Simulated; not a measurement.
# Ga12Y2, a composed functional: a self-consistent calculation at fixed positions

Program: an electronic-structure code (development build), plane waves with its own PAW datasets. The cell is a known structure type with other elements put in, at an estimated volume, with no exact symmetry. It was generated, and needn't be a real material.

## Input

Lengths are in Å, energies in eV and positions fractional. Keys for the starting density, mixing and convergence are left out.

```yaml
crystal:
  lattice:
    - [5.67921553, -0.09288823, -0.029156]
    - [-0.09288823, 6.02611657, -0.01117334]
    - [-0.03701062, -0.01418303, 7.4813281]
  atoms:
    - { symbol: Ga, position: [0.989258, 0.972384, 0.168885] }
    - { symbol: Ga, position: [0.989145, 0.007374, 0.836817] }
    - { symbol: Ga, position: [0.497882, 0.500108, 0.842753] }
    - { symbol: Ga, position: [0.502113, 0.49277, 0.163146] }
    - { symbol: Ga, position: [0.688093, 0.190685, 0.34433] }
    - { symbol: Ga, position: [0.809002, 0.659101, 0.348236] }
    - { symbol: Ga, position: [0.299059, 0.809154, 0.350608] }
    - { symbol: Ga, position: [0.168315, 0.308435, 0.360017] }
    - { symbol: Ga, position: [0.690833, 0.805698, 0.637572] }
    - { symbol: Ga, position: [0.8258, 0.340782, 0.638385] }
    - { symbol: Ga, position: [0.308671, 0.178792, 0.653069] }
    - { symbol: Ga, position: [0.183746, 0.67342, 0.645802] }
    - { symbol: "Y", position: [0.002431, 0.503425, 0.999822] }
    - { symbol: "Y", position: [0.50658, 0.993219, 0.983295] }
kpoints:
  mp_grid: { grid: [3, 3, 3], shift: [0.5, 0.5, 0.5] }
magnetization:
  spin_polarized: false
scf:
  occupations: { method: gaussian, width: 0.0416 }
  lower_state_search: "off"
hamiltonian:
  pseudopotentials: { kind: paw }
  xc: { exchange: r2scan, correlation: pbe }
basis:
  ecutwfc: 500
```

## Result

- Free energy: -53198.8304 eV per cell, -3799.9165 eV per atom (its zero depends on the PAW datasets)
- Energy extrapolated to zero smearing: -53198.8295 eV per cell
- Valence electrons: 178
- k-points at the start of the run: 14
- Spin: not polarised

Electrons near each atom are the smooth valence density's integral over a sphere (radii in Å: Ga 1.40, Y 1.40). The spheres may overlap, only waves up to 11 Å⁻¹ are summed, and the values aren't ionic charges.

| Atom | Electrons |
|---|---|
| Ga 1 | 12.37 |
| Ga 2 | 12.32 |
| Ga 3 | 12.37 |
| Ga 4 | 12.38 |
| Ga 5 | 12.14 |
| Ga 6 | 12.21 |
| Ga 7 | 12.12 |
| Ga 8 | 12.10 |
| Ga 9 | 12.10 |
| Ga 10 | 12.09 |
| Ga 11 | 12.16 |
| Ga 12 | 12.12 |
| Y 13 | 8.89 |
| Y 14 | 8.86 |

Long-wave Fourier components of the smooth valence density, as its integral over the cell times exp(-iG·r), in electrons:

| h k l | d, Å | Re | Im |
|---|---|---|---|
| 0 0 1 | 7.481 | -14.5 | -0.45 |
| 0 1 0 | 6.024 | -4.82 | 1.42 |
| 1 0 0 | 5.677 | 3.52 | 1.87 |
| 0 1 -1 | 4.701 | 1.62 | 0.27 |
| 0 1 1 | 4.683 | 2.94 | 1.27 |
| 1 0 -1 | 4.545 | -5.47 | 1.61 |
| 1 0 1 | 4.500 | -0.86 | -0.26 |
| 1 -1 0 | 4.199 | 14.0 | -2.10 |
| 1 1 0 | 4.067 | 13.7 | -1.41 |
| 0 0 2 | 3.740 | -27.4 | 1.36 |
| 1 -1 -1 | 3.669 | 18.6 | -0.72 |
| 1 -1 1 | 3.654 | 13.1 | 2.05 |
| 1 1 -1 | 3.588 | 15.3 | 9.54 |
| 1 1 1 | 3.558 | 17.7 | 0.63 |

This state isn't known to be the ground state.
